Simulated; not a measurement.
# Hg3Sr3F6, PBE: a self-consistent calculation at fixed positions

Program: an electronic-structure code (development build), plane waves with its own PAW datasets. The cell is a known structure type with other elements put in, at an estimated volume. It was generated, and needn't be a real material.

## Input

Lengths are in Å, energies in eV and positions fractional. Keys for the starting density, mixing and convergence are left out.

```yaml
crystal:
  lattice:
    - [3.890784, 0.0, 0.0]
    - [-1.945392, 3.369523, 0.0]
    - [0.0, 0.0, 19.276273]
  atoms:
    - { symbol: Hg, position: [0.375, 0.0, 0.6667] }
    - { symbol: Hg, position: [0.0, 0.375, 0.33337] }
    - { symbol: Hg, position: [0.625, 0.625, 3.0e-05] }
    - { symbol: Sr, position: [0.371, 0.0, 0.1667] }
    - { symbol: Sr, position: [0.0, 0.371, 0.83337] }
    - { symbol: Sr, position: [0.629, 0.629, 0.50003] }
    - { symbol: F, position: [0.631, 0.628, 0.103] }
    - { symbol: F, position: [0.372, 0.003, 0.76967] }
    - { symbol: F, position: [0.997, 0.369, 0.43633] }
    - { symbol: F, position: [0.628, 0.631, 0.897] }
    - { symbol: F, position: [0.003, 0.372, 0.23033] }
    - { symbol: F, position: [0.369, 0.997, 0.56367] }
kpoints:
  mp_grid: { grid: [5, 5, 1], shift: [0.0, 0.0, 0.5] }
magnetization:
  spin_polarized: false
scf:
  occupations: { method: fermi_dirac, width: 0.0212 }
  lower_state_search: "off"
hamiltonian:
  pseudopotentials: { kind: paw }
  xc: pbe
basis:
  ecutwfc: 420
```

## Result

- Free energy: -56926.5828 eV per cell, -4743.8819 eV per atom (its zero depends on the PAW datasets)
- Energy extrapolated to zero smearing: -56926.5753 eV per cell
- Valence electrons: 132
- k-points at the start of the run: 5
- Spin: not polarised

Electrons near each atom are the smooth valence density's integral over a sphere (radii in Å: Hg 1.40, Sr 1.40, F 0.96). The spheres may overlap, only waves up to 11 Å⁻¹ are summed, and the values aren't ionic charges.

| Atom | Electrons |
|---|---|
| Hg 1 | 18.84 |
| Hg 2 | 18.84 |
| Hg 3 | 18.84 |
| Sr 4 | 8.03 |
| Sr 5 | 8.03 |
| Sr 6 | 8.03 |
| F 7 | 6.78 |
| F 8 | 6.78 |
| F 9 | 6.78 |
| F 10 | 6.78 |
| F 11 | 6.78 |
| F 12 | 6.78 |

Long-wave Fourier components of the smooth valence density, as its integral over the cell times exp(-iG·r), in electrons:

| h k l | d, Å | Re | Im |
|---|---|---|---|
| 0 0 3 | 6.425 | 15.5 | -0.02 |
| 1 0 0 | 3.369 | -12.0 | 0.00 |
| 1 -1 0 | 3.369 | -12.0 | 0.00 |
| 0 1 0 | 3.369 | -12.0 | 0.00 |
| 1 0 1 | 3.319 | -4.19 | -7.26 |
| 1 0 -1 | 3.319 | -25.7 | 44.5 |
| 1 -1 1 | 3.319 | 51.3 | 0.00 |
| 1 -1 -1 | 3.319 | 8.39 | 0.00 |
| 0 1 1 | 3.319 | -25.7 | 44.5 |
| 0 1 -1 | 3.319 | -4.19 | -7.27 |
| 0 0 6 | 3.213 | 30.3 | -0.07 |
| 1 0 2 | 3.181 | -31.0 | 53.7 |
| 1 0 -2 | 3.181 | -4.75 | -8.22 |
| 1 -1 2 | 3.181 | 9.50 | 0.00 |

This state isn't known to be the ground state.
